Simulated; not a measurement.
# H6Li2I2, r2SCAN: a self-consistent calculation at fixed positions

Program: an electronic-structure code (development build), plane waves with its own PAW datasets. The cell is a known structure type with other elements put in, at an estimated volume. It was generated, and needn't be a real material.

## Input

Lengths are in Å, energies in eV and positions fractional. Keys for the starting density, mixing and convergence are left out.

```yaml
crystal:
  lattice:
    - [5.345833, 0.0, 0.0]
    - [-2.672917, 4.62963, 0.0]
    - [0.0, 0.0, 5.045264]
  atoms:
    - { symbol: H, position: [0.3425, 0.094, 0.9152] }
    - { symbol: H, position: [0.2485, 0.3425, 0.4152] }
    - { symbol: H, position: [0.906, 0.2485, 0.9152] }
    - { symbol: H, position: [0.6575, 0.906, 0.4152] }
    - { symbol: H, position: [0.7515, 0.6575, 0.9152] }
    - { symbol: H, position: [0.094, 0.7515, 0.4152] }
    - { symbol: Li, position: [0.0, 0.0, 0.661] }
    - { symbol: Li, position: [0.0, 0.0, 0.161] }
    - { symbol: I, position: [0.3333, 0.6667, 0.25] }
    - { symbol: I, position: [0.6666, 0.3333, 0.75] }
kpoints:
  mp_grid: { grid: [4, 4, 4], shift: [0.0, 0.0, 0.5] }
magnetization:
  spin_polarized: false
scf:
  occupations: { method: fermi_dirac }
  lower_state_search: "off"
hamiltonian:
  pseudopotentials: { kind: paw }
  xc: r2scan
basis:
  ecutwfc: 500
```

## Result

- Free energy: -15552.6174 eV per cell, -1555.2617 eV per atom (its zero depends on the PAW datasets)
- Energy extrapolated to zero smearing: -15552.5714 eV per cell
- Valence electrons: 46
- k-points at the start of the run: 32
- Spin: not polarised

Electrons near each atom are the smooth valence density's integral over a sphere (radii in Å: H 0.66, Li 1.40, I 1.40). The spheres may overlap, only waves up to 11 Å⁻¹ are summed, and the values aren't ionic charges.

| Atom | Electrons |
|---|---|
| H 1 | 0.65 |
| H 2 | 0.65 |
| H 3 | 0.65 |
| H 4 | 0.65 |
| H 5 | 0.65 |
| H 6 | 0.65 |
| Li 7 | 2.83 |
| Li 8 | 2.83 |
| I 9 | 15.25 |
| I 10 | 15.25 |

Long-wave Fourier components of the smooth valence density, as its integral over the cell times exp(-iG·r), in electrons:

| h k l | d, Å | Re | Im |
|---|---|---|---|
| 0 1 0 | 4.630 | -8.00 | 0.00 |
| 1 -1 0 | 4.630 | -8.01 | 0.00 |
| 1 0 0 | 4.630 | -8.01 | 0.00 |
| 0 1 1 | 3.411 | 19.7 | -0.80 |
| 0 1 -1 | 3.411 | -19.7 | -0.80 |
| 1 -1 1 | 3.411 | 19.7 | -0.80 |
| 1 -1 -1 | 3.411 | -19.7 | -0.81 |
| 1 0 1 | 3.411 | -19.7 | 0.80 |
| 1 0 -1 | 3.411 | 19.7 | 0.81 |
| 1 -2 0 | 2.673 | 20.2 | 0.01 |
| 1 1 0 | 2.673 | 20.2 | 0.01 |
| 2 -1 0 | 2.673 | 20.2 | 0.01 |
| 0 0 2 | 2.523 | -16.6 | 0.05 |
| 1 -2 1 | 2.362 | 0.89 | -1.72 |

This state isn't known to be the ground state.
